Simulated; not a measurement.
# Hg4Sr2, PBE: a self-consistent calculation at fixed positions

Program: an electronic-structure code (development build), plane waves with its own PAW datasets. The cell is a crystal's, with a point defect. It was generated, and needn't be a real material.

## Input

Lengths are in Å, energies in eV and positions fractional. Keys for the starting density, mixing and convergence are left out.

```yaml
crystal:
  lattice:
    - [-2.478019, 3.827936, 4.0764]
    - [4.892671, -0.085817, 0.041062]
    - [2.344146, 3.847814, -4.172427]
  atoms:
    - { symbol: Hg, position: [0.215257, 0.161838, 0.896997] }
    - { symbol: Hg, position: [0.607226, 0.17838, 0.280289] }
    - { symbol: Sr, position: [0.782867, 0.847247, 0.102724] }
    - { symbol: Hg, position: [0.395846, 0.846617, 0.713334] }
    - { symbol: Hg, position: [0.806087, 0.542583, 0.697021] }
    - { symbol: Sr, position: [0.202991, 0.449595, 0.301466] }
kpoints:
  mp_grid: { grid: [3, 4, 3], shift: [0.0, 0.0, 0.0] }
magnetization:
  spin_polarized: false
scf:
  occupations: { method: fermi_dirac }
  lower_state_search: "off"
hamiltonian:
  pseudopotentials: { kind: paw }
  xc: pbe
basis:
  ecutwfc: 420
```

## Result

- Free energy: -62342.6619 eV per cell, -10390.4437 eV per atom (its zero depends on the PAW datasets)
- Energy extrapolated to zero smearing: -62342.6021 eV per cell
- Valence electrons: 100
- k-points at the start of the run: 19
- Spin: not polarised

Electrons near each atom are the smooth valence density's integral over a sphere (radii in Å: Hg 1.40, Sr 1.40). The spheres may overlap, only waves up to 11 Å⁻¹ are summed, and the values aren't ionic charges.

| Atom | Electrons |
|---|---|
| Hg 1 | 18.70 |
| Hg 2 | 18.74 |
| Sr 3 | 8.27 |
| Hg 4 | 18.66 |
| Hg 5 | 18.53 |
| Sr 6 | 8.06 |

Long-wave Fourier components of the smooth valence density, as its integral over the cell times exp(-iG·r), in electrons:

| h k l | d, Å | Re | Im |
|---|---|---|---|
| 0 0 1 | 5.700 | 4.67 | 14.9 |
| 1 0 0 | 5.561 | -13.7 | -0.13 |
| 0 1 0 | 4.242 | 6.46 | -7.12 |
| 1 -1 0 | 4.190 | -9.47 | -13.7 |
| 1 -1 -1 | 4.182 | 8.77 | -2.16 |
| 1 0 -1 | 4.144 | -5.52 | -14.1 |
| 0 1 1 | 4.060 | -7.80 | -11.0 |
| 1 0 1 | 3.835 | 17.8 | -5.00 |
| 0 1 -1 | 2.987 | 26.8 | -3.01 |
| 1 -1 1 | 2.907 | 27.7 | 3.83 |
| 2 -1 -1 | 2.906 | -20.7 | -11.0 |
| 1 1 0 | 2.901 | -18.0 | -11.9 |
| 1 -1 -2 | 2.900 | 26.6 | -1.90 |
| 2 -1 0 | 2.851 | 35.6 | -10.2 |

This state isn't known to be the ground state.
